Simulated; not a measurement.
# Cs2Ni2Cl6, LDA +U: a self-consistent calculation at fixed positions

Program: an electronic-structure code (development build), plane waves with its own PAW datasets. The cell matches entry 1562945 of the Crystallography Open Database, at 1.015 times its volume per atom.

## Input

Lengths are in Å, energies in eV and positions fractional. Keys for the starting density, mixing and convergence are left out.

```yaml
crystal:
  lattice:
    - [7.15342945, 0.0, 0.0]
    - [-3.57671472, 6.19504978, 0.0]
    - [0.0, 0.0, 5.93749215]
  atoms:
    - { symbol: Cs, position: [0.3333, 0.6667, 0.75] }
    - { symbol: Cs, position: [0.6666, 0.3333, 0.25] }
    - { symbol: Ni, position: [0.0, 0.0, 0.0] }
    - { symbol: Ni, position: [0.0, 0.0, 0.5] }
    - { symbol: Cl, position: [0.15432, 0.30864, 0.25] }
    - { symbol: Cl, position: [0.84568, 0.15432, 0.75] }
    - { symbol: Cl, position: [0.69136, 0.84568, 0.25] }
    - { symbol: Cl, position: [0.84568, 0.69136, 0.75] }
    - { symbol: Cl, position: [0.15432, 0.84568, 0.25] }
    - { symbol: Cl, position: [0.30864, 0.15432, 0.75] }
  symmetry: { detect: false, time_reversal: true }
kpoints:
  mp_grid: { grid: [3, 3, 3], shift: [0.0, 0.0, 0.0] }
magnetization:
  spin_polarized: true
scf:
  occupations: { method: fermi_dirac }
  lower_state_search: "off"
hamiltonian:
  pseudopotentials: { kind: paw }
  xc: lda
  hubbard:
    projectors: all-electron-ortho-atomic
    sites: [{ species: Ni, l: d, u: 7.01, j: 0.46 }]
basis:
  ecutwfc: 420
```

## Result

- Free energy: -28830.0492 eV per cell, -2883.0049 eV per atom (its zero depends on the PAW datasets)
- Energy extrapolated to zero smearing: -28830.0492 eV per cell
- Valence electrons: 96
- k-points at the start of the run: 14
- Spin: collinear
- Total spin moment of the cell: about 0.0 μB

Electrons near each atom are the smooth valence density's integral over a sphere (radii in Å: Cs 1.40, Ni 1.38, Cl 1.28). The spheres may overlap, only waves up to 11 Å⁻¹ are summed, and the values aren't ionic charges. The spin moments are the program's own, from other spheres that don't overlap.

| Atom | Electrons | Spin moment, μB |
|---|---|---|
| Cs 1 | 6.68 | 0.00 |
| Cs 2 | 6.68 | 0.00 |
| Ni 3 | 17.28 | -1.65 |
| Ni 4 | 17.28 | 1.65 |
| Cl 5 | 6.22 | 0.00 |
| Cl 6 | 6.22 | 0.00 |
| Cl 7 | 6.22 | 0.00 |
| Cl 8 | 6.22 | 0.00 |
| Cl 9 | 6.22 | 0.00 |
| Cl 10 | 6.22 | 0.00 |

Long-wave Fourier components of the smooth valence density, as its integral over the cell times exp(-iG·r), in electrons:

| h k l | d, Å | Re | Im |
|---|---|---|---|
| 1 0 0 | 6.195 | 35.6 | 0.00 |
| 1 -1 0 | 6.195 | 35.6 | 0.00 |
| 0 1 0 | 6.195 | 35.6 | 0.00 |
| 1 0 1 | 4.287 | 1.53 | 0.00 |
| 1 0 -1 | 4.287 | -1.53 | 0.00 |
| 1 -1 1 | 4.287 | -1.53 | 0.00 |
| 1 -1 -1 | 4.287 | 1.53 | 0.00 |
| 0 1 1 | 4.287 | -1.53 | 0.00 |
| 0 1 -1 | 4.287 | 1.53 | 0.00 |
| 2 -1 0 | 3.577 | 28.6 | 0.01 |
| 1 1 0 | 3.577 | 28.6 | 0.00 |
| 1 -2 0 | 3.577 | 28.6 | 0.00 |
| 2 0 0 | 3.098 | 13.4 | 0.00 |
| 2 -2 0 | 3.098 | 13.4 | 0.00 |

This state isn't known to be the ground state.
